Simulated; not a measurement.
# Zn2ScSb2, r2SCAN: a self-consistent calculation at fixed positions

Program: an electronic-structure code (development build), plane waves with its own PAW datasets. The cell is a known structure type with other elements put in, then strained and with its atoms displaced. It was generated, and needn't be a real material.

## Input

Lengths are in Å, energies in eV and positions fractional. Keys for the starting density, mixing and convergence are left out.

```yaml
crystal:
  lattice:
    - [4.388674, 0.006921, -0.008214]
    - [-2.188343, 3.79535, -0.010791]
    - [-0.013806, -0.028914, 7.364174]
  atoms:
    - { symbol: Zn, position: [0.313579, 0.748058, 0.646211] }
    - { symbol: Zn, position: [0.633761, 0.341664, 0.336841] }
    - { symbol: Sc, position: [0.032554, 0.029352, 0.004164] }
    - { symbol: Sb, position: [0.326594, 0.596035, 0.271959] }
    - { symbol: Sb, position: [0.643928, 0.348066, 0.766017] }
kpoints:
  mp_grid: { grid: [5, 5, 3], shift: [0.0, 0.5, 0.0] }
magnetization:
  spin_polarized: false
scf:
  occupations: { method: cold, width: 0.2532 }
  lower_state_search: "off"
hamiltonian:
  pseudopotentials: { kind: paw }
  xc: r2scan
basis:
  ecutwfc: 500
```

## Result

- Free energy: -21790.4047 eV per cell, -4358.0809 eV per atom (its zero depends on the PAW datasets)
- Energy extrapolated to zero smearing: -21790.3913 eV per cell
- Valence electrons: 65
- k-points at the start of the run: 38
- Spin: not polarised

Electrons near each atom are the smooth valence density's integral over a sphere (radii in Å: Zn 1.40, Sc 1.40, Sb 1.40). The spheres may overlap, only waves up to 11 Å⁻¹ are summed, and the values aren't ionic charges.

| Atom | Electrons |
|---|---|
| Zn 1 | 11.22 |
| Zn 2 | 11.46 |
| Sc 3 | 9.34 |
| Sb 4 | 13.40 |
| Sb 5 | 13.31 |

Long-wave Fourier components of the smooth valence density, as its integral over the cell times exp(-iG·r), in electrons:

| h k l | d, Å | Re | Im |
|---|---|---|---|
| 0 0 1 | 7.364 | -3.33 | -0.85 |
| 1 0 0 | 3.805 | -14.1 | -4.26 |
| 0 1 0 | 3.799 | -12.8 | -2.54 |
| 1 -1 0 | 3.795 | -7.92 | -5.09 |
| 0 0 2 | 3.682 | -19.6 | 3.81 |
| 1 0 -1 | 3.391 | 16.0 | 1.47 |
| 0 1 -1 | 3.387 | 9.95 | -10.7 |
| 1 -1 1 | 3.374 | 21.6 | -6.42 |
| 1 -1 -1 | 3.373 | 4.16 | 6.19 |
| 1 0 1 | 3.371 | 7.86 | 2.71 |
| 0 1 1 | 3.365 | 9.64 | 1.88 |
| 1 0 -2 | 2.656 | 28.6 | 2.73 |
| 0 1 -2 | 2.654 | 4.96 | 8.66 |
| 1 -1 2 | 2.643 | 20.7 | 6.61 |

This state isn't known to be the ground state.
